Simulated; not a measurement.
# Mo2Ni2O8, PBE: a self-consistent calculation at fixed positions

Program: an electronic-structure code (development build), plane waves with its own PAW datasets. The cell is a known structure type with other elements put in, then strained and with its atoms displaced. It was generated, and needn't be a real material.

## Input

Lengths are in Å, energies in eV and positions fractional. Keys for the starting density, mixing and convergence are left out.

```yaml
crystal:
  lattice:
    - [4.595416, -0.033165, -0.021416]
    - [-0.04047, 5.567955, -0.086624]
    - [-0.066674, -0.074568, 4.787073]
  atoms:
    - { symbol: Mo, position: [0.017477, 0.178173, 0.254643] }
    - { symbol: Mo, position: [0.004738, 0.810503, 0.751688] }
    - { symbol: Ni, position: [0.503148, 0.671795, 0.242482] }
    - { symbol: Ni, position: [0.496273, 0.343427, 0.755173] }
    - { symbol: O, position: [0.223367, 0.887405, 0.054294] }
    - { symbol: O, position: [0.764916, 0.879336, 0.442067] }
    - { symbol: O, position: [0.786967, 0.102515, 0.926949] }
    - { symbol: O, position: [0.209235, 0.11745, 0.580579] }
    - { symbol: O, position: [0.248832, 0.367535, 0.10109] }
    - { symbol: O, position: [0.725446, 0.390128, 0.412371] }
    - { symbol: O, position: [0.739001, 0.618794, 0.905316] }
    - { symbol: O, position: [0.271423, 0.6109, 0.591664] }
kpoints:
  mp_grid: { grid: [4, 3, 4], shift: [0.5, 0.0, 0.5] }
magnetization:
  spin_polarized: false
scf:
  occupations: { method: fermi_dirac }
  lower_state_search: "off"
hamiltonian:
  pseudopotentials: { kind: paw }
  xc: pbe
basis:
  ecutwfc: 420
```

## Result

- Free energy: -26127.7205 eV per cell, -2177.3100 eV per atom (its zero depends on the PAW datasets)
- Energy extrapolated to zero smearing: -26127.5880 eV per cell
- Valence electrons: 112
- k-points at the start of the run: 24
- Spin: not polarised

Electrons near each atom are the smooth valence density's integral over a sphere (radii in Å: Mo 1.40, Ni 1.38, O 0.95). The spheres may overlap, only waves up to 11 Å⁻¹ are summed, and the values aren't ionic charges.

| Atom | Electrons |
|---|---|
| Mo 1 | 14.10 |
| Mo 2 | 14.17 |
| Ni 3 | 18.00 |
| Ni 4 | 17.96 |
| O 5 | 5.84 |
| O 6 | 5.76 |
| O 7 | 5.75 |
| O 8 | 5.80 |
| O 9 | 5.86 |
| O 10 | 5.66 |
| O 11 | 5.77 |
| O 12 | 5.74 |

Long-wave Fourier components of the smooth valence density, as its integral over the cell times exp(-iG·r), in electrons:

| h k l | d, Å | Re | Im |
|---|---|---|---|
| 0 1 0 | 5.566 | -7.07 | 1.17 |
| 0 0 1 | 4.785 | 0.86 | 1.24 |
| 1 0 0 | 4.594 | -8.55 | -1.32 |
| 0 1 -1 | 3.686 | -5.77 | 1.40 |
| 0 1 1 | 3.574 | 7.23 | -0.42 |
| 1 -1 0 | 3.569 | 28.2 | 0.72 |
| 1 1 0 | 3.517 | 23.2 | -1.84 |
| 1 0 -1 | 3.346 | 0.11 | -1.10 |
| 1 0 1 | 3.283 | -0.28 | -0.05 |
| 1 1 -1 | 2.881 | 35.5 | -2.70 |
| 1 -1 1 | 2.868 | 33.2 | -0.49 |
| 1 -1 -1 | 2.854 | -34.0 | -0.68 |
| 1 1 1 | 2.789 | -33.5 | 1.89 |
| 0 2 0 | 2.783 | -17.7 | 0.61 |

This state isn't known to be the ground state.
